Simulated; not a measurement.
# GeRuI3, PBE: a self-consistent calculation at fixed positions

Program: an electronic-structure code (development build), plane waves with its own PAW datasets. The cell is a known structure type with other elements put in, then strained and with its atoms displaced. It was generated, and needn't be a real material.

## Input

Lengths are in Å, energies in eV and positions fractional. Keys for the starting density, mixing and convergence are left out.

```yaml
crystal:
  lattice:
    - [5.798745, 0.003943, -0.110332]
    - [0.003943, 5.61445, 0.093368]
    - [-0.110332, 0.093368, 5.696496]
  atoms:
    - { symbol: Ge, position: [0.003262, 0.992656, 0.994471] }
    - { symbol: Ru, position: [0.506943, 0.490638, 0.502342] }
    - { symbol: I, position: [0.499184, 0.005033, 0.005317] }
    - { symbol: I, position: [0.986651, 0.481743, 0.998968] }
    - { symbol: I, position: [0.984619, 0.981941, 0.498271] }
kpoints:
  mp_grid: { grid: [3, 3, 3], shift: [0.5, 0.0, 0.5] }
magnetization:
  spin_polarized: false
scf:
  occupations: { method: fermi_dirac }
  lower_state_search: "off"
hamiltonian:
  pseudopotentials: { kind: paw }
  xc: pbe
basis:
  ecutwfc: 420
```

## Result

- Free energy: -32706.6928 eV per cell, -6541.3386 eV per atom (its zero depends on the PAW datasets)
- Energy extrapolated to zero smearing: -32706.4236 eV per cell
- Valence electrons: 81
- k-points at the start of the run: 14
- Spin: not polarised

Electrons near each atom are the smooth valence density's integral over a sphere (radii in Å: Ge 1.40, Ru 1.40, I 1.40). The spheres may overlap, only waves up to 11 Å⁻¹ are summed, and the values aren't ionic charges.

| Atom | Electrons |
|---|---|
| Ge 1 | 12.63 |
| Ru 2 | 14.42 |
| I 3 | 15.05 |
| I 4 | 15.07 |
| I 5 | 15.06 |

Long-wave Fourier components of the smooth valence density, as its integral over the cell times exp(-iG·r), in electrons:

| h k l | d, Å | Re | Im |
|---|---|---|---|
| 1 0 0 | 5.795 | 13.0 | 2.89 |
| 0 0 1 | 5.691 | 13.0 | 0.08 |
| 0 1 0 | 5.612 | 13.0 | -0.71 |
| 1 0 -1 | 4.141 | 10.3 | -1.57 |
| 0 1 1 | 4.064 | 10.4 | -2.47 |
| 1 1 0 | 4.036 | 10.3 | 0.92 |
| 1 -1 0 | 4.027 | 10.2 | -2.24 |
| 1 0 1 | 3.985 | 10.2 | -0.41 |
| 0 1 -1 | 3.932 | 10.3 | -1.58 |
| 1 -1 -1 | 3.368 | -33.6 | -0.15 |
| 1 1 -1 | 3.297 | -32.6 | -4.71 |
| 1 1 1 | 3.288 | -32.5 | -3.34 |
| 1 -1 1 | 3.212 | -32.2 | 1.17 |
| 2 0 0 | 2.898 | 47.8 | 2.41 |

This state isn't known to be the ground state.
